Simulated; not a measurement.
# Na2S4Sb2, HSE06: a self-consistent calculation at fixed positions

Program: an electronic-structure code (development build), plane waves with its own PAW datasets. The cell is strained, with displaced atoms. It was generated, and needn't be a real material.

## Input

Lengths are in Å, energies in eV and positions fractional. Keys for the starting density, mixing and convergence are left out.

```yaml
crystal:
  lattice:
    - [5.513714, 0.008726, 0.188136]
    - [0.001986, 5.837942, 0.055028]
    - [-2.395453, -2.682379, 5.568745]
  atoms:
    - { symbol: Na, position: [0.358481, 0.652904, 0.761277] }
    - { symbol: Na, position: [0.582997, 0.373734, 0.242823] }
    - { symbol: S, position: [0.356697, 0.155805, 0.794282] }
    - { symbol: S, position: [0.67338, 0.872939, 0.247727] }
    - { symbol: Sb, position: [0.085971, 0.954799, 0.281267] }
    - { symbol: Sb, position: [0.903356, 0.045935, 0.737222] }
    - { symbol: S, position: [0.107376, 0.352246, 0.276271] }
    - { symbol: S, position: [0.92054, 0.713957, 0.784131] }
kpoints:
  mp_grid: { grid: [2, 2, 2], shift: [0, 0, 0] }
magnetization:
  spin_polarized: false
scf:
  occupations: { method: methfessel_paxton, width: 0.0208 }
hamiltonian:
  pseudopotentials: { kind: paw }
  xc: hse06
basis:
  ecutwfc: 420
```

## Result

The hybrid ran on the mesh above. Its free energy and density were then corrected to a 4×4×3 mesh, by adding the change that a PBE run showed between the two meshes.

- Free energy: -19564.3361 eV per cell, -2445.5420 eV per atom (its zero depends on the PAW datasets)
- Valence electrons: 72
- k-points at the start of the run: 8
- Spin: not polarised

Electrons near each atom are the smooth valence density's integral over a sphere (radii in Å: Na 1.40, S 1.32, Sb 1.40). The spheres may overlap, only waves up to 11 Å⁻¹ are summed, and the values aren't ionic charges.

| Atom | Electrons |
|---|---|
| Na 1 | 8.36 |
| Na 2 | 8.34 |
| S 3 | 5.36 |
| S 4 | 5.47 |
| Sb 5 | 13.19 |
| Sb 6 | 13.33 |
| S 7 | 5.41 |
| S 8 | 5.68 |

Long-wave Fourier components of the smooth valence density, as the integral over the cell of the density times exp(-iG·r), in electrons:

| h k l | d, Å | Re | Im |
|---|---|---|---|
| 0 0 1 | 5.672 | -0.85 | -0.03 |
| 0 1 0 | 5.298 | 15.3 | 0.95 |
| 1 0 0 | 5.143 | 11.1 | -1.78 |
| 0 1 -1 | 5.080 | 3.56 | -1.82 |
| 1 0 -1 | 4.763 | -3.62 | -0.93 |
| 1 -1 0 | 4.003 | 17.2 | 0.58 |
| 1 1 -1 | 3.992 | 3.45 | -0.27 |
| 1 1 0 | 3.441 | 20.7 | 4.81 |
| 1 -1 1 | 3.327 | -17.1 | -4.44 |
| 1 0 1 | 3.267 | -2.79 | 1.60 |
| 0 1 1 | 3.250 | -8.28 | 1.95 |
| 1 -1 -1 | 3.217 | 14.7 | 2.47 |
| 1 1 -2 | 3.112 | -21.3 | -3.55 |
| 0 1 -2 | 3.100 | -7.46 | -2.74 |

This state isn't known to be the ground state.
